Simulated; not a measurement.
# Hf2Zn4, a composed functional: a self-consistent calculation at fixed positions

Program: an electronic-structure code (development build), plane waves with its own PAW datasets. The cell is a slab in vacuum. It was generated, and needn't be a real material.

## Input

Lengths are in Å, energies in eV and positions fractional. Keys for the starting density, mixing and convergence are left out.

```yaml
crystal:
  lattice:
    - [5.235685, 0.0, 0.0]
    - [-2.583392, 4.47208, 0.0]
    - [0.0, 0.0, 20.11200238]
  atoms:
    - { symbol: Hf, position: [0.954182, 0.076876, 0.4226332] }
    - { symbol: Hf, position: [0.638117, 0.452523, 0.48648417] }
    - { symbol: Zn, position: [0.616821, 0.855282, 0.54898109] }
    - { symbol: Zn, position: [0.065742, 0.850824, 0.562767] }
    - { symbol: Zn, position: [0.261868, 0.685912, 0.4752001] }
    - { symbol: Zn, position: [0.125158, 0.361243, 0.5773668] }
kpoints:
  mp_grid: { grid: [4, 4, 1], shift: [0.5, 0.5, 0.0] }
magnetization:
  spin_polarized: false
scf:
  occupations: { method: fermi_dirac }
  lower_state_search: "off"
hamiltonian:
  pseudopotentials: { kind: paw }
  xc: { exchange: { pbe: 0.28, rpbe: 0.72 }, correlation: pbesol }
efield:
  axis: 3
  dipole_correction: true
  amplitude: 0.042
basis:
  ecutwfc: 420
```

## Result

- Free energy: -44797.8857 eV per cell, -7466.3143 eV per atom (its zero depends on the PAW datasets)
- Energy extrapolated to zero smearing: -44797.7531 eV per cell
- Valence electrons: 100
- k-points at the start of the run: 8
- Spin: not polarised

Electrons near each atom are the smooth valence density's integral over a sphere (radii in Å: Hf 1.40, Zn 1.40). The spheres may overlap, only waves up to 11 Å⁻¹ are summed, and the values aren't ionic charges.

| Atom | Electrons |
|---|---|
| Hf 1 | 23.71 |
| Hf 2 | 23.95 |
| Zn 3 | 11.64 |
| Zn 4 | 11.42 |
| Zn 5 | 11.59 |
| Zn 6 | 11.20 |

Long-wave Fourier components of the smooth valence density, as its integral over the cell times exp(-iG·r), in electrons:

| h k l | d, Å | Re | Im |
|---|---|---|---|
| 0 0 1 | 20.112 | -92.9 | -2.29 |
| 0 0 2 | 10.056 | 73.6 | 3.89 |
| 0 0 3 | 6.704 | -47.5 | -4.47 |
| 0 0 4 | 5.028 | 21.0 | 4.23 |
| 1 0 0 | 4.534 | 14.5 | 7.86 |
| 1 -1 0 | 4.503 | 18.4 | 9.91 |
| 0 1 0 | 4.472 | -0.06 | 1.68 |
| 1 0 1 | 4.423 | -5.71 | -11.5 |
| 1 0 -1 | 4.423 | -16.4 | -4.44 |
| 1 -1 1 | 4.394 | -14.3 | -12.1 |
| 1 -1 -1 | 4.394 | -18.3 | -2.59 |
| 0 1 1 | 4.365 | -3.45 | -7.68 |
| 0 1 -1 | 4.365 | 7.46 | 2.53 |
| 1 0 2 | 4.133 | -7.37 | 14.0 |

This state isn't known to be the ground state.
